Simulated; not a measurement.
# V2Cl2O2, PBE +U: a self-consistent calculation at fixed positions

Program: an electronic-structure code (development build), plane waves with its own PAW datasets. The cell matches entry 2106692 of the Crystallography Open Database, at 1.020 times its volume per atom.

## Input

Lengths are in Å, energies in eV and positions fractional. Keys for the starting density, mixing and convergence are left out.

```yaml
crystal:
  lattice:
    - [3.80557484, 0.0, 0.0]
    - [0.0, 3.32232724, 0.0]
    - [0.0, 0.0, 7.96351773]
  atoms:
    - { symbol: V, position: [0.0, 0.5, 0.1148] }
    - { symbol: V, position: [0.5, 0.0, 0.8852] }
    - { symbol: Cl, position: [0.0, 0.0, 0.3279] }
    - { symbol: Cl, position: [0.5, 0.5, 0.6721] }
    - { symbol: O, position: [0.0, 0.0, 0.9542] }
    - { symbol: O, position: [0.5, 0.5, 0.0458] }
kpoints:
  mp_grid: { grid: [5, 5, 3], shift: [0.5, 0.0, 0.0] }
magnetization:
  spin_polarized: true
scf:
  occupations: { method: gaussian, width: 0.1383 }
hamiltonian:
  pseudopotentials: { kind: paw }
  xc: pbe
  hubbard:
    projectors: all-electron-ortho-atomic
    sites: [{ species: V, l: d, u_eff: 2.78 }]
basis:
  ecutwfc: 420
```

## Result

- Free energy: -9121.1733 eV per cell, -1520.1956 eV per atom (its zero depends on the PAW datasets)
- Energy extrapolated to zero smearing: -9121.1733 eV per cell
- Valence electrons: 52
- k-points at the start of the run: 18
- Spin: collinear
- Total spin moment of the cell: about 4.0 μB

Electrons near each atom are the smooth valence density's integral over a sphere (radii in Å: V 1.40, Cl 1.28, O 0.95). The spheres may overlap, only waves up to 11 Å⁻¹ are summed, and the values aren't ionic charges. The spin moments are the program's own, from other spheres that don't overlap.

| Atom | Electrons | Spin moment, μB |
|---|---|---|
| V 1 | 12.47 | 1.54 |
| V 2 | 12.47 | 1.54 |
| Cl 3 | 6.28 | -0.01 |
| Cl 4 | 6.28 | -0.01 |
| O 5 | 5.78 | -0.01 |
| O 6 | 5.78 | -0.01 |

Long-wave Fourier components of the smooth valence density, as its integral over the cell times exp(-iG·r), in electrons:

| h k l | d, Å | Re | Im |
|---|---|---|---|
| 0 0 1 | 7.963 | 23.0 | 0.00 |
| 0 0 2 | 3.982 | 5.79 | 0.00 |
| 1 0 1 | 3.434 | 0.00 | -16.4 |
| 1 0 -1 | 3.434 | 0.00 | 16.4 |
| 0 1 1 | 3.066 | 0.00 | 7.06 |
| 0 1 -1 | 3.066 | 0.00 | -7.06 |
| 1 0 2 | 2.751 | 0.00 | -5.80 |
| 1 0 -2 | 2.751 | 0.00 | 5.80 |
| 0 0 3 | 2.655 | 2.68 | 0.00 |
| 0 1 2 | 2.551 | 0.00 | 23.1 |
| 0 1 -2 | 2.551 | 0.00 | -23.1 |
| 1 1 0 | 2.503 | -1.33 | 0.00 |
| 1 -1 0 | 2.503 | -1.33 | 0.00 |
| 1 1 1 | 2.388 | -5.24 | 0.00 |

This state isn't known to be the ground state.
